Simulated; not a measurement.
# ZnF6SnGa, a composed functional: a self-consistent calculation at fixed positions

Program: an electronic-structure code (development build), plane waves with its own PAW datasets. The cell is a crystal's, with a point defect. It was generated, and needn't be a real material.

## Input

Lengths are in Å, energies in eV and positions fractional. Keys for the starting density, mixing and convergence are left out.

```yaml
crystal:
  lattice:
    - [5.469554, -0.008402, 0.034485]
    - [-2.742053, 4.818912, 0.038912]
    - [-2.706787, 1.666293, 5.021332]
  atoms:
    - { symbol: Zn, position: [0.471614, 0.538766, 0.496935] }
    - { symbol: F, position: [0.372066, 0.936281, 0.246059] }
    - { symbol: F, position: [0.033394, 0.18065, 0.260564] }
    - { symbol: F, position: [0.78335, 0.576463, 0.219736] }
    - { symbol: F, position: [0.561072, 0.964266, 0.742437] }
    - { symbol: F, position: [0.009434, 0.805561, 0.789772] }
    - { symbol: F, position: [0.173922, 0.38327, 0.748317] }
    - { symbol: Sn, position: [0.028202, 0.002496, 0.00267] }
    - { symbol: Ga, position: [0.281764, 0.826578, 0.509243] }
kpoints:
  mp_grid: { grid: [4, 4, 4], shift: [0.5, 0.0, 0.0] }
magnetization:
  spin_polarized: false
scf:
  occupations: { method: fermi_dirac }
  lower_state_search: "off"
hamiltonian:
  pseudopotentials: { kind: paw }
  xc:
    exchange: { pbe: { weight: 1.0, kappa: 0.993, mu: 0.1202 } }
    correlation: pbesol
total_charge: 2
basis:
  ecutwfc: 420
```

## Result

- Free energy: -17778.9019 eV per cell, -1975.4335 eV per atom (its zero depends on the PAW datasets)
- Energy extrapolated to zero smearing: -17778.8687 eV per cell
- Valence electrons: 79
- k-points at the start of the run: 32
- Spin: not polarised

Electrons near each atom are the smooth valence density's integral over a sphere (radii in Å: Zn 1.40, F 0.96, Sn 1.40, Ga 1.40). The spheres may overlap, only waves up to 11 Å⁻¹ are summed, and the values aren't ionic charges.

| Atom | Electrons |
|---|---|
| Zn 1 | 10.60 |
| F 2 | 6.92 |
| F 3 | 6.53 |
| F 4 | 6.55 |
| F 5 | 6.75 |
| F 6 | 6.63 |
| F 7 | 6.68 |
| Sn 8 | 12.62 |
| Ga 9 | 13.88 |

Long-wave Fourier components of the smooth valence density, as its integral over the cell times exp(-iG·r), in electrons:

| h k l | d, Å | Re | Im |
|---|---|---|---|
| 0 0 1 | 5.019 | -7.86 | 0.16 |
| 1 0 0 | 4.558 | 5.08 | -17.0 |
| 0 1 0 | 4.555 | 12.1 | 14.4 |
| 1 -1 -1 | 4.541 | 18.9 | -3.69 |
| 0 1 1 | 4.099 | 9.60 | -8.06 |
| 1 -1 0 | 4.023 | 6.45 | -0.31 |
| 1 0 -1 | 3.977 | 17.8 | 10.9 |
| 1 0 1 | 2.982 | 22.8 | 9.50 |
| 1 -1 -2 | 2.954 | 8.91 | -3.44 |
| 0 1 -1 | 2.932 | 14.2 | -8.58 |
| 1 -2 -1 | 2.772 | 8.26 | -1.70 |
| 1 1 0 | 2.764 | 10.1 | -13.8 |
| 2 -1 -1 | 2.735 | -0.83 | -5.80 |
| 0 1 2 | 2.580 | -1.92 | 8.61 |

This state isn't known to be the ground state.
